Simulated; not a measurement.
# F6AsK, r2SCAN: a self-consistent calculation at fixed positions

Program: an electronic-structure code (development build), plane waves with its own PAW datasets. The cell matches entry 2310854 of the Crystallography Open Database, at 1.022 times its volume per atom.

## Input

Lengths are in Å, energies in eV and positions fractional. Keys for the starting density, mixing and convergence are left out.

```yaml
crystal:
  lattice:
    - [3.70291391, 2.13787876, 2.42932709]
    - [-3.70291391, 2.13787876, 2.42932709]
    - [0.0, -4.27575751, 2.42932709]
  atoms:
    - { symbol: F, position: [0.269, 0.269, 0.918] }
    - { symbol: F, position: [0.918, 0.269, 0.269] }
    - { symbol: F, position: [0.269, 0.918, 0.269] }
    - { symbol: F, position: [0.731, 0.731, 0.082] }
    - { symbol: F, position: [0.082, 0.731, 0.731] }
    - { symbol: F, position: [0.731, 0.082, 0.731] }
    - { symbol: As, position: [0.0, 0.0, 0.0] }
    - { symbol: K, position: [0.5, 0.5, 0.5] }
kpoints:
  mp_grid: { grid: [4, 4, 4], shift: [0.0, 0.0, 0.0] }
magnetization:
  spin_polarized: false
scf:
  occupations: { method: fermi_dirac, width: 0.1168 }
  lower_state_search: "off"
hamiltonian:
  pseudopotentials: { kind: paw }
  xc: r2scan
basis:
  ecutwfc: 500
```

## Result

- Free energy: -11268.1910 eV per cell, -1408.5239 eV per atom (its zero depends on the PAW datasets)
- Energy extrapolated to zero smearing: -11268.1910 eV per cell
- Valence electrons: 66
- k-points at the start of the run: 13
- Spin: not polarised

Electrons near each atom are the smooth valence density's integral over a sphere (radii in Å: F 0.96, As 1.40, K 1.40). The spheres may overlap, only waves up to 11 Å⁻¹ are summed, and the values aren't ionic charges.

| Atom | Electrons |
|---|---|
| F 1 | 6.69 |
| F 2 | 6.69 |
| F 3 | 6.69 |
| F 4 | 6.69 |
| F 5 | 6.69 |
| F 6 | 6.69 |
| As 7 | 15.30 |
| K 8 | 7.80 |

Long-wave Fourier components of the smooth valence density, as the integral over the cell of the density times exp(-iG·r), in electrons:

| h k l | d, Å | Re | Im |
|---|---|---|---|
| 0 0 1 | 4.815 | 13.3 | 0.00 |
| 1 0 0 | 4.815 | 13.3 | 0.00 |
| 0 1 0 | 4.815 | 13.3 | 0.00 |
| 1 0 -1 | 3.703 | 14.5 | 0.00 |
| 0 1 -1 | 3.703 | 14.5 | 0.00 |
| 1 -1 0 | 3.703 | 14.5 | 0.00 |
| 1 0 1 | 3.168 | 13.0 | 0.00 |
| 0 1 1 | 3.168 | 13.0 | 0.00 |
| 1 1 0 | 3.168 | 13.0 | 0.00 |
| 1 1 -1 | 2.935 | 15.4 | 0.00 |
| 1 -1 -1 | 2.935 | 15.4 | 0.00 |
| 1 -1 1 | 2.935 | 15.4 | 0.00 |
| 1 1 1 | 2.429 | -23.1 | 0.00 |
| 0 0 2 | 2.407 | -1.25 | 0.00 |

This state isn't known to be the ground state.
